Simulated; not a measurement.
# O2SbLi, PBE: a self-consistent calculation at fixed positions

Program: an electronic-structure code (development build), plane waves with its own PAW datasets. The cell is a known structure type with other elements put in, then strained and with its atoms displaced. It was generated, and needn't be a real material.

## Input

Lengths are in Å, energies in eV and positions fractional. Keys for the starting density, mixing and convergence are left out.

```yaml
crystal:
  lattice:
    - [3.106599, -0.013789, 0.003432]
    - [-1.565241, 2.739517, -0.014337]
    - [-1.551595, 0.893631, 5.201957]
  atoms:
    - { symbol: O, position: [0.264768, 0.785484, 0.795057] }
    - { symbol: O, position: [0.822601, 0.283197, 0.277975] }
    - { symbol: Sb, position: [0.472467, 0.548756, 0.458656] }
    - { symbol: Li, position: [0.855222, 0.95549, 0.94711] }
kpoints:
  mp_grid: { grid: [7, 7, 4], shift: [0.5, 0.5, 0.5] }
magnetization:
  spin_polarized: false
scf:
  occupations: { method: fermi_dirac }
  lower_state_search: "off"
hamiltonian:
  pseudopotentials: { kind: paw }
  xc: pbe
basis:
  ecutwfc: 420
```

## Result

- Free energy: -7822.0140 eV per cell, -1955.5035 eV per atom (its zero depends on the PAW datasets)
- Energy extrapolated to zero smearing: -7822.0133 eV per cell
- Valence electrons: 30
- k-points at the start of the run: 98
- Spin: not polarised

Electrons near each atom are the smooth valence density's integral over a sphere (radii in Å: O 0.95, Sb 1.40, Li 1.40). The spheres may overlap, only waves up to 11 Å⁻¹ are summed, and the values aren't ionic charges.

| Atom | Electrons |
|---|---|
| O 1 | 5.62 |
| O 2 | 5.87 |
| Sb 3 | 13.59 |
| Li 4 | 4.00 |

Long-wave Fourier components of the smooth valence density, as the integral over the cell of the density times exp(-iG·r), in electrons:

| h k l | d, Å | Re | Im |
|---|---|---|---|
| 0 0 1 | 5.208 | -8.76 | -2.23 |
| 0 1 0 | 2.696 | -5.94 | 2.93 |
| 1 -1 -1 | 2.668 | -8.12 | -1.53 |
| 1 0 0 | 2.650 | -5.34 | -0.29 |
| 0 0 2 | 2.604 | 0.97 | 8.58 |
| 0 1 1 | 2.572 | 1.87 | 4.09 |
| 1 -1 0 | 2.566 | 0.36 | 5.01 |
| 1 0 -1 | 2.546 | 1.30 | 0.62 |
| 0 1 -1 | 2.249 | 14.4 | -3.65 |
| 1 -1 -2 | 2.220 | 14.4 | 2.22 |
| 1 0 1 | 2.213 | 12.5 | 0.88 |
| 1 -1 1 | 2.054 | -2.83 | -3.01 |
| 0 1 2 | 2.047 | -5.58 | 0.48 |
| 1 0 -2 | 2.042 | -5.96 | 2.07 |

This state isn't known to be the ground state.
